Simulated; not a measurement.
# HgCdAg, r2SCAN: a self-consistent calculation at fixed positions

Program: an electronic-structure code (development build), plane waves with its own PAW datasets. The cell is a known structure type with other elements put in, then strained and with its atoms displaced. It was generated, and needn't be a real material.

## Input

Lengths are in Å, energies in eV and positions fractional. Keys for the starting density, mixing and convergence are left out.

```yaml
crystal:
  lattice:
    - [0.008925, 3.122432, 3.093344]
    - [3.130191, -0.001446, 3.103715]
    - [3.114351, 3.116963, 0.014394]
  atoms:
    - { symbol: Hg, position: [0.997263, 0.000331, 0.964657] }
    - { symbol: Cd, position: [0.50474, 0.485121, 0.518004] }
    - { symbol: Ag, position: [0.235295, 0.195666, 0.305861] }
kpoints:
  mp_grid: { grid: [5, 5, 5], shift: [0.0, 0.0, 0.5] }
magnetization:
  spin_polarized: false
scf:
  occupations: { method: fermi_dirac }
  lower_state_search: "off"
hamiltonian:
  pseudopotentials: { kind: paw }
  xc: r2scan
basis:
  ecutwfc: 500
```

## Result

- Free energy: -29698.7911 eV per cell, -9899.5970 eV per atom (its zero depends on the PAW datasets)
- Energy extrapolated to zero smearing: -29698.7722 eV per cell
- Valence electrons: 59
- k-points at the start of the run: 63
- Spin: not polarised

Electrons near each atom are the smooth valence density's integral over a sphere (radii in Å: Hg 1.40, Cd 1.40, Ag 1.40). The spheres may overlap, only waves up to 11 Å⁻¹ are summed, and the values aren't ionic charges.

| Atom | Electrons |
|---|---|
| Hg 1 | 18.83 |
| Cd 2 | 18.88 |
| Ag 3 | 18.49 |

Long-wave Fourier components of the smooth valence density, as its integral over the cell times exp(-iG·r), in electrons:

| h k l | d, Å | Re | Im |
|---|---|---|---|
| 0 1 0 | 3.602 | 4.11 | -14.7 |
| 1 1 1 | 3.599 | -2.26 | 18.2 |
| 1 0 0 | 3.585 | 0.60 | -13.3 |
| 0 0 1 | 3.577 | -5.84 | -8.40 |
| 1 0 1 | 3.120 | 13.6 | 4.43 |
| 0 1 1 | 3.118 | 13.4 | 2.67 |
| 1 1 0 | 3.091 | 14.8 | -4.38 |
| 1 -1 0 | 2.208 | 28.4 | -3.43 |
| 1 2 1 | 2.204 | 27.6 | 6.43 |
| 1 1 2 | 2.203 | 27.3 | -0.21 |
| 2 1 1 | 2.197 | 28.2 | 3.07 |
| 0 1 -1 | 2.195 | 26.0 | 6.12 |
| 1 0 -1 | 2.186 | 27.3 | 3.06 |
| 0 2 1 | 1.884 | -4.17 | 8.11 |

This state isn't known to be the ground state.
